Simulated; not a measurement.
# GdSn, a composed functional: a self-consistent calculation at fixed positions

Program: an electronic-structure code (development build), plane waves with its own PAW datasets. The cell is a known structure type with other elements put in, at an estimated volume. It was generated, and needn't be a real material.

## Input

Lengths are in Å, energies in eV and positions fractional. Keys for the starting density, mixing and convergence are left out.

```yaml
crystal:
  lattice:
    - [3.794595, 0.0, 0.0]
    - [0.0, 3.794595, 0.0]
    - [0.0, 0.0, 3.794595]
  atoms:
    - { symbol: Gd, position: [0.0, 0.0, 0.0] }
    - { symbol: Sn, position: [0.5, 0.5, 0.5] }
kpoints:
  mp_grid: { grid: [5, 5, 5], shift: [0.0, 0.0, 0.0] }
magnetization:
  spin_polarized: false
scf:
  occupations: { method: fermi_dirac }
  lower_state_search: "off"
hamiltonian:
  pseudopotentials: { kind: paw }
  xc: { exchange: { pbe: 0.55, rpw86: 0.45 }, correlation: pbe }
basis:
  ecutwfc: 420
```

## Result

- Free energy: -15401.6054 eV per cell, -7700.8027 eV per atom (its zero depends on the PAW datasets)
- Energy extrapolated to zero smearing: -15401.2362 eV per cell
- Valence electrons: 32
- k-points at the start of the run: 10
- Spin: not polarised

Electrons near each atom are the smooth valence density's integral over a sphere (radii in Å: Gd 1.40, Sn 1.40). The spheres may overlap, only waves up to 11 Å⁻¹ are summed, and the values aren't ionic charges.

| Atom | Electrons |
|---|---|
| Gd 1 | 15.87 |
| Sn 2 | 12.32 |

Long-wave Fourier components of the smooth valence density, as its integral over the cell times exp(-iG·r), in electrons:

| h k l | d, Å | Re | Im |
|---|---|---|---|
| 0 0 1 | 3.795 | 2.71 | 0.00 |
| 0 1 0 | 3.795 | 2.71 | 0.00 |
| 1 0 0 | 3.795 | 2.71 | 0.00 |
| 0 1 1 | 2.683 | 16.8 | 0.00 |
| 0 1 -1 | 2.683 | 16.8 | 0.00 |
| 1 0 1 | 2.683 | 16.8 | 0.00 |
| 1 0 -1 | 2.683 | 16.8 | 0.00 |
| 1 1 0 | 2.683 | 16.8 | 0.00 |
| 1 -1 0 | 2.683 | 16.8 | 0.00 |
| 1 1 1 | 2.191 | 1.83 | 0.00 |
| 1 1 -1 | 2.191 | 1.83 | 0.00 |
| 1 -1 1 | 2.191 | 1.83 | 0.00 |
| 1 -1 -1 | 2.191 | 1.83 | 0.00 |
| 0 0 2 | 1.897 | 10.9 | 0.00 |

This state isn't known to be the ground state.
